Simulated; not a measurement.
# Gd4Si2Rh4, r2SCAN: a self-consistent calculation at fixed positions

Program: an electronic-structure code (development build), plane waves with its own PAW datasets. The cell is a known structure type with other elements put in, at an estimated volume. It was generated, and needn't be a real material.

## Input

Lengths are in Å, energies in eV and positions fractional. Keys for the starting density, mixing and convergence are left out.

```yaml
crystal:
  lattice:
    - [0.0, 0.0, 5.527936]
    - [6.3019, -3.328717, 2.763968]
    - [6.3019, 3.328717, -2.763968]
  atoms:
    - { symbol: Gd, position: [0.3364, 0.0147, 0.6875] }
    - { symbol: Gd, position: [0.6636, 0.9853, 0.3125] }
    - { symbol: Gd, position: [0.1636, 0.6875, 0.0147] }
    - { symbol: Gd, position: [0.8364, 0.3125, 0.9853] }
    - { symbol: Si, position: [0.25, 0.5, 0.5] }
    - { symbol: Si, position: [0.75, 0.5, 0.5] }
    - { symbol: Rh, position: [0.348, 0.7393, 0.4353] }
    - { symbol: Rh, position: [0.652, 0.2607, 0.5647] }
    - { symbol: Rh, position: [0.152, 0.4353, 0.7393] }
    - { symbol: Rh, position: [0.848, 0.5647, 0.2607] }
kpoints:
  mp_grid: { grid: [4, 3, 3], shift: [0.0, 0.5, 0.5] }
magnetization:
  spin_polarized: false
scf:
  occupations: { method: cold, width: 0.0639 }
  lower_state_search: standard
hamiltonian:
  pseudopotentials: { kind: paw }
  xc: r2scan
basis:
  ecutwfc: 500
```

## Result

- Free energy: -64291.8677 eV per cell, -6429.1868 eV per atom (its zero depends on the PAW datasets)
- Energy extrapolated to zero smearing: -64291.8760 eV per cell
- Valence electrons: 148
- k-points at the start of the run: 14
- Spin: not polarised

Electrons near each atom are the smooth valence density's integral over a sphere (radii in Å: Gd 1.40, Si 1.40, Rh 1.40). The spheres may overlap, only waves up to 11 Å⁻¹ are summed, and the values aren't ionic charges.

| Atom | Electrons |
|---|---|
| Gd 1 | 15.77 |
| Gd 2 | 15.77 |
| Gd 3 | 15.77 |
| Gd 4 | 15.77 |
| Si 5 | 6.05 |
| Si 6 | 6.05 |
| Rh 7 | 16.82 |
| Rh 8 | 16.82 |
| Rh 9 | 16.82 |
| Rh 10 | 16.82 |

Long-wave Fourier components of the smooth valence density, as its integral over the cell times exp(-iG·r), in electrons:

| h k l | d, Å | Re | Im |
|---|---|---|---|
| 0 1 1 | 6.302 | 15.6 | 0.00 |
| 0 0 1 | 5.887 | -16.9 | 0.00 |
| 0 1 0 | 5.887 | -16.9 | 0.00 |
| 0 1 2 | 3.553 | -24.4 | 0.00 |
| 0 2 1 | 3.553 | -24.4 | 0.00 |
| 1 0 -2 | 3.525 | 3.55 | 0.00 |
| 1 1 1 | 3.525 | 3.55 | 0.00 |
| 1 2 0 | 3.525 | -3.55 | 0.00 |
| 1 -1 -1 | 3.525 | -3.55 | 0.00 |
| 0 1 -1 | 3.329 | -34.1 | 0.00 |
| 0 2 2 | 3.151 | -59.6 | 0.00 |
| 0 0 2 | 2.943 | 1.34 | 0.00 |
| 0 2 0 | 2.943 | 1.34 | 0.00 |
| 1 2 -1 | 2.781 | -47.7 | 0.00 |

This state isn't known to be the ground state.
